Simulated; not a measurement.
# Dy2Sb4Ag2, r2SCAN: a self-consistent calculation at fixed positions

Program: an electronic-structure code (development build), plane waves with its own PAW datasets. The cell is strained, with displaced atoms. It was generated, and needn't be a real material.

## Input

Lengths are in Å, energies in eV and positions fractional. Keys for the starting density, mixing and convergence are left out.

```yaml
crystal:
  lattice:
    - [4.3376, 0.033447, -0.067356]
    - [0.033447, 4.22661, -0.046042]
    - [-0.165082, -0.112844, 10.700846]
  atoms:
    - { symbol: Dy, position: [0.243489, 0.253659, 0.26528], spin: 5.0 }
    - { symbol: Dy, position: [0.738471, 0.724164, 0.741526], spin: -5.0 }
    - { symbol: Sb, position: [0.255472, 0.239739, 0.811148], spin: 0.0 }
    - { symbol: Sb, position: [0.738549, 0.750474, 0.179548], spin: 0.0 }
    - { symbol: Ag, position: [0.748695, 0.25365, 0.998274], spin: 0.0 }
    - { symbol: Ag, position: [0.271171, 0.760564, 0.997201], spin: 0.0 }
    - { symbol: Sb, position: [0.771079, 0.24562, 0.496987], spin: 0.0 }
    - { symbol: Sb, position: [0.258565, 0.742913, 0.501061], spin: 0.0 }
kpoints:
  mp_grid: { grid: [4, 4, 2], shift: [0.5, 0.5, 0.5] }
magnetization:
  spin_polarized: true
scf:
  occupations: { method: fermi_dirac, width: 0.0126 }
hamiltonian:
  pseudopotentials: { kind: paw }
  xc: r2scan
basis:
  ecutwfc: 500
```

## Result

- Free energy: -62446.1547 eV per cell, -7805.7693 eV per atom (its zero depends on the PAW datasets)
- Energy extrapolated to zero smearing: -62446.1540 eV per cell
- Valence electrons: 138
- k-points at the start of the run: 16
- Spin: collinear
- Total spin moment of the cell: about 0.0 μB

Electrons near each atom are the smooth valence density's integral over a sphere (radii in Å: Dy 1.40, Sb 1.40, Ag 1.40). The spheres may overlap, only waves up to 11 Å⁻¹ are summed, and the values aren't ionic charges. The spin moments are the program's own, from other spheres that don't overlap.

| Atom | Electrons | Spin moment, μB |
|---|---|---|
| Dy 1 | 17.74 | 4.79 |
| Dy 2 | 17.75 | -4.78 |
| Sb 3 | 13.27 | 0.01 |
| Sb 4 | 13.27 | -0.01 |
| Ag 5 | 18.09 | 0.00 |
| Ag 6 | 18.09 | 0.00 |
| Sb 7 | 13.14 | -0.01 |
| Sb 8 | 13.14 | 0.01 |

Long-wave Fourier components of the smooth valence density, as its integral over the cell times exp(-iG·r), in electrons:

| h k l | d, Å | Re | Im |
|---|---|---|---|
| 0 0 1 | 10.695 | 16.8 | 0.74 |
| 0 0 2 | 5.348 | 7.82 | 1.67 |
| 1 0 0 | 4.336 | -3.00 | 0.01 |
| 0 1 0 | 4.226 | -1.60 | -0.21 |
| 1 0 -1 | 4.062 | 5.85 | 2.85 |
| 1 0 1 | 3.976 | -12.6 | 0.02 |
| 0 1 -1 | 3.958 | 11.1 | 2.64 |
| 0 1 1 | 3.902 | -8.48 | -0.23 |
| 0 0 3 | 3.565 | -4.80 | -1.25 |
| 1 0 -2 | 3.420 | -18.3 | 0.23 |
| 0 1 -2 | 3.350 | -16.2 | 0.17 |
| 1 0 2 | 3.318 | 17.8 | 1.25 |
| 0 1 2 | 3.282 | 20.7 | 1.38 |
| 1 1 0 | 3.049 | 0.43 | -7.84 |

This state isn't known to be the ground state. An open f shell has many self-consistent states, and a run often ends in a higher one.
